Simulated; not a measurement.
# K, a composed functional: a self-consistent calculation at fixed positions

Program: an electronic-structure code (development build), plane waves with its own PAW datasets. The system is an isolated atom, molecule or cluster in a periodic box.

## Input

Lengths are in Å, energies in eV and positions fractional. Keys for the starting density, mixing and convergence are left out.

```yaml
crystal:
  lattice:
    - [8.302392, 0.0, 0.0]
    - [0.0, 8.447817, 0.0]
    - [0.0, 0.0, 8.558096]
  atoms:
    - { symbol: K, position: [0.5, 0.5, 0.5], spin: 1.0 }
kpoints:
  mp_grid: { grid: [1, 1, 1], shift: [0.0, 0.0, 0.0] }
magnetization:
  spin_polarized: true
scf:
  occupations: { method: fermi_dirac }
hamiltonian:
  pseudopotentials: { kind: paw }
  xc: { exchange: { rpw86: 0.53, b88: 0.47 }, correlation: lyp }
basis:
  ecutwfc: 420
```

## Result

- Free energy: -1550.2475 eV per cell, -1550.2475 eV per atom (its zero depends on the PAW datasets)
- Energy extrapolated to zero smearing: -1550.1782 eV per cell
- Valence electrons: 9
- k-points at the start of the run: 1
- Spin: collinear, with every site's spin moment under 0.01 μB

Electrons near each atom are the smooth valence density's integral over a sphere (radii in Å: K 1.40). The spheres may overlap, only waves up to 11 Å⁻¹ are summed, and the values aren't ionic charges.

| Atom | Electrons |
|---|---|
| K 1 | 7.77 |

Long-wave Fourier components of the smooth valence density, as its integral over the cell times exp(-iG·r), in electrons:

| h k l | d, Å | Re | Im |
|---|---|---|---|
| 0 0 1 | 8.558 | -8.01 | 0.00 |
| 0 1 0 | 8.448 | -7.98 | 0.00 |
| 1 0 0 | 8.302 | -7.95 | 0.00 |
| 0 1 1 | 6.012 | 7.32 | 0.00 |
| 0 1 -1 | 6.012 | 7.32 | 0.00 |
| 1 0 1 | 5.959 | 7.30 | 0.00 |
| 1 0 -1 | 5.959 | 7.30 | 0.00 |
| 1 1 0 | 5.921 | 7.29 | 0.00 |
| 1 -1 0 | 5.921 | 7.29 | 0.00 |
| 1 1 1 | 4.870 | -6.78 | 0.00 |
| 1 1 -1 | 4.870 | -6.78 | 0.00 |
| 1 -1 1 | 4.870 | -6.78 | 0.00 |
| 1 -1 -1 | 4.870 | -6.78 | 0.00 |
| 0 0 2 | 4.279 | 6.41 | 0.00 |

This state isn't known to be the ground state.
